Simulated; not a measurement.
# CuO3Eu, PBEsol: a self-consistent calculation at fixed positions

Program: an electronic-structure code (development build), plane waves with its own PAW datasets. The cell is a known structure type with other elements put in, at an estimated volume. It was generated, and needn't be a real material.

## Input

Lengths are in Å, energies in eV and positions fractional. Keys for the starting density, mixing and convergence are left out.

```yaml
crystal:
  lattice:
    - [3.90489164, 0.0, 0.0]
    - [0.0, 3.90489164, 0.0]
    - [0.0, 0.0, 3.90489164]
  atoms:
    - { symbol: Cu, position: [0.5, 0.5, 0.5] }
    - { symbol: O, position: [0.5, 0.5, 0.0] }
    - { symbol: O, position: [0.0, 0.5, 0.5] }
    - { symbol: O, position: [0.5, 0.0, 0.5] }
    - { symbol: Eu, position: [0.0, 0.0, 0.0] }
kpoints:
  mp_grid: { grid: [5, 5, 5], shift: [0.5, 0.5, 0.5] }
magnetization:
  spin_polarized: false
scf:
  occupations: { method: fermi_dirac }
  lower_state_search: "off"
hamiltonian:
  pseudopotentials: { kind: paw }
  xc: pbesol
basis:
  ecutwfc: 420
```

## Result

- Free energy: -16930.3701 eV per cell, -3386.0740 eV per atom (its zero depends on the PAW datasets)
- Energy extrapolated to zero smearing: -16929.9349 eV per cell
- Valence electrons: 54
- k-points at the start of the run: 10
- Spin: not polarised

Electrons near each atom are the smooth valence density's integral over a sphere (radii in Å: Cu 1.40, O 0.95, Eu 1.40). The spheres may overlap, only waves up to 11 Å⁻¹ are summed, and the values aren't ionic charges.

| Atom | Electrons |
|---|---|
| Cu 1 | 19.58 |
| O 2 | 5.58 |
| O 3 | 5.58 |
| O 4 | 5.58 |
| Eu 5 | 14.48 |

Long-wave Fourier components of the smooth valence density, as its integral over the cell times exp(-iG·r), in electrons:

| h k l | d, Å | Re | Im |
|---|---|---|---|
| 0 0 1 | 3.905 | -9.32 | 0.00 |
| 0 1 0 | 3.905 | -9.32 | 0.00 |
| 1 0 0 | 3.905 | -9.32 | 0.00 |
| 0 1 1 | 2.761 | 18.4 | 0.00 |
| 0 1 -1 | 2.761 | 18.4 | 0.00 |
| 1 0 1 | 2.761 | 18.4 | 0.00 |
| 1 0 -1 | 2.761 | 18.4 | 0.00 |
| 1 1 0 | 2.761 | 18.4 | 0.00 |
| 1 -1 0 | 2.761 | 18.4 | 0.00 |
| 1 1 1 | 2.255 | 5.07 | 0.00 |
| 1 1 -1 | 2.255 | 5.07 | 0.00 |
| 1 -1 1 | 2.255 | 5.07 | 0.00 |
| 1 -1 -1 | 2.255 | 5.07 | 0.00 |
| 0 0 2 | 1.952 | 25.3 | 0.00 |

This state isn't known to be the ground state.
